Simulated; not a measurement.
# Pt2Mn6Te2, PBE +U: a self-consistent calculation at fixed positions

Program: an electronic-structure code (development build), plane waves with its own PAW datasets. The cell is a known structure type with other elements put in, at an estimated volume. It was generated, and needn't be a real material.

## Input

Lengths are in Å, energies in eV and positions fractional. Keys for the starting density, mixing and convergence are left out.

```yaml
crystal:
  lattice:
    - [4.38057802, 0.0, 4.38057802]
    - [0.0, 4.38057802, 0.0]
    - [4.38057802, 0.0, -4.38057802]
  atoms:
    - { symbol: Pt, position: [0.0, 0.0, 0.0] }
    - { symbol: Pt, position: [0.5, 0.0, 0.5] }
    - { symbol: Mn, position: [0.25, 0.5, 0.75], spin: 4.5 }
    - { symbol: Mn, position: [0.75, 0.5, 0.25], spin: -4.5 }
    - { symbol: Mn, position: [0.0, 0.0, 0.5], spin: 4.5 }
    - { symbol: Mn, position: [0.5, 0.0, 0.0], spin: 4.5 }
    - { symbol: Mn, position: [0.25, 0.5, 0.25], spin: -4.5 }
    - { symbol: Mn, position: [0.75, 0.5, 0.75], spin: -4.5 }
    - { symbol: Te, position: [0.0, 0.5, 0.5] }
    - { symbol: Te, position: [0.5, 0.5, 0.0] }
kpoints:
  mp_grid: { grid: [3, 4, 3], shift: [0.0, 0.0, 0.0] }
magnetization:
  spin_polarized: true
  magnetic_field: 53.63
scf:
  occupations: { method: cold, width: 0.0133 }
hamiltonian:
  pseudopotentials: { kind: paw }
  xc: pbe
  hubbard:
    projectors: all-electron-ortho-atomic
    sites: [{ species: Mn, l: d, u_eff: 2.12 }]
basis:
  ecutwfc: 420
```

## Result

- Free energy: -62376.4071 eV per cell, -6237.6407 eV per atom (its zero depends on the PAW datasets)
- Energy extrapolated to zero smearing: -62376.4070 eV per cell
- Valence electrons: 158
- k-points at the start of the run: 12
- Spin: collinear
- Total spin moment of the cell: about 0.4 μB

Electrons near each atom are the smooth valence density's integral over a sphere (radii in Å: Pt 1.40, Mn 1.40, Te 1.40). The spheres may overlap, only waves up to 11 Å⁻¹ are summed, and the values aren't ionic charges. The spin moments are the program's own, from other spheres that don't overlap.

| Atom | Electrons | Spin moment, μB |
|---|---|---|
| Pt 1 | 16.71 | 0.03 |
| Pt 2 | 16.71 | 0.03 |
| Mn 3 | 14.85 | 3.22 |
| Mn 4 | 14.88 | -3.10 |
| Mn 5 | 14.85 | 3.24 |
| Mn 6 | 14.85 | 3.24 |
| Mn 7 | 14.87 | -3.15 |
| Mn 8 | 14.87 | -3.15 |
| Te 9 | 15.67 | 0.01 |
| Te 10 | 15.67 | 0.01 |

Long-wave Fourier components of the smooth valence density, as its integral over the cell times exp(-iG·r), in electrons:

| h k l | d, Å | Re | Im |
|---|---|---|---|
| 0 1 0 | 4.381 | -20.8 | 0.00 |
| 1 0 1 | 4.381 | -20.8 | 0.00 |
| 1 0 -1 | 4.381 | -20.8 | 0.00 |
| 0 1 1 | 3.577 | 0.00 | 0.04 |
| 0 1 -1 | 3.577 | 0.00 | -0.04 |
| 1 1 0 | 3.577 | 0.00 | -0.04 |
| 1 -1 0 | 3.577 | 0.00 | -0.04 |
| 0 0 2 | 3.098 | 20.6 | 0.00 |
| 1 1 1 | 3.098 | 20.6 | 0.00 |
| 1 1 -1 | 3.098 | 20.6 | 0.00 |
| 1 -1 1 | 3.098 | 20.6 | 0.00 |
| 1 -1 -1 | 3.098 | 20.6 | 0.00 |
| 2 0 0 | 3.098 | 20.6 | 0.00 |
| 0 1 2 | 2.529 | 57.6 | 0.00 |

This state isn't known to be the ground state.
